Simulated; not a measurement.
# ZrGe5, r2SCAN: a self-consistent calculation at fixed positions

Program: an electronic-structure code (development build), plane waves with its own PAW datasets. The cell is disordered. It was generated, and needn't be a real material.

## Input

Lengths are in Å, energies in eV and positions fractional. Keys for the starting density, mixing and convergence are left out.

```yaml
crystal:
  lattice:
    - [5.809438, 0.028969, -1.107639]
    - [0.149368, 3.933783, 0.219571]
    - [-0.260062, -0.745549, 4.790363]
  atoms:
    - { symbol: Zr, position: [0.722801, 0.777181, 0.853039] }
    - { symbol: Ge, position: [0.012976, 0.622706, 0.456545] }
    - { symbol: Ge, position: [0.373363, 0.266892, 0.624231] }
    - { symbol: Ge, position: [0.41417, 0.631524, 0.203694] }
    - { symbol: Ge, position: [0.704834, 0.170438, 0.379349] }
    - { symbol: Ge, position: [0.164504, 0.11728, 0.992243] }
kpoints:
  mp_grid: { grid: [3, 5, 4], shift: [0.5, 0.0, 0.0] }
magnetization:
  spin_polarized: false
scf:
  occupations: { method: fermi_dirac }
  lower_state_search: "off"
hamiltonian:
  pseudopotentials: { kind: paw }
  xc: r2scan
basis:
  ecutwfc: 500
```

## Result

- Free energy: -25707.9022 eV per cell, -4284.6504 eV per atom (its zero depends on the PAW datasets)
- Energy extrapolated to zero smearing: -25707.8568 eV per cell
- Valence electrons: 82
- k-points at the start of the run: 31
- Spin: not polarised

Electrons near each atom are the smooth valence density's integral over a sphere (radii in Å: Zr 1.40, Ge 1.40). The spheres may overlap, only waves up to 11 Å⁻¹ are summed, and the values aren't ionic charges.

| Atom | Electrons |
|---|---|
| Zr 1 | 9.93 |
| Ge 2 | 12.98 |
| Ge 3 | 13.19 |
| Ge 4 | 13.17 |
| Ge 5 | 13.21 |
| Ge 6 | 13.00 |

Long-wave Fourier components of the smooth valence density, as its integral over the cell times exp(-iG·r), in electrons:

| h k l | d, Å | Re | Im |
|---|---|---|---|
| 1 0 0 | 5.744 | -5.70 | -5.52 |
| 0 0 1 | 4.694 | -7.87 | -6.75 |
| 1 0 -1 | 4.146 | -2.34 | -9.91 |
| 0 1 0 | 3.923 | -1.76 | -4.72 |
| 1 0 1 | 3.275 | 1.31 | -5.59 |
| 1 1 0 | 3.252 | -4.59 | 9.85 |
| 1 -1 0 | 3.227 | 8.00 | -1.40 |
| 0 1 -1 | 3.162 | 4.97 | 0.25 |
| 1 1 -1 | 2.987 | 3.57 | -6.55 |
| 0 1 1 | 2.878 | 14.9 | 10.6 |
| 2 0 0 | 2.872 | -4.07 | 1.00 |
| 2 0 -1 | 2.757 | -8.26 | -2.79 |
| 1 -1 -1 | 2.729 | 9.33 | -6.51 |
| 1 -1 1 | 2.595 | 30.4 | 23.9 |

This state isn't known to be the ground state.
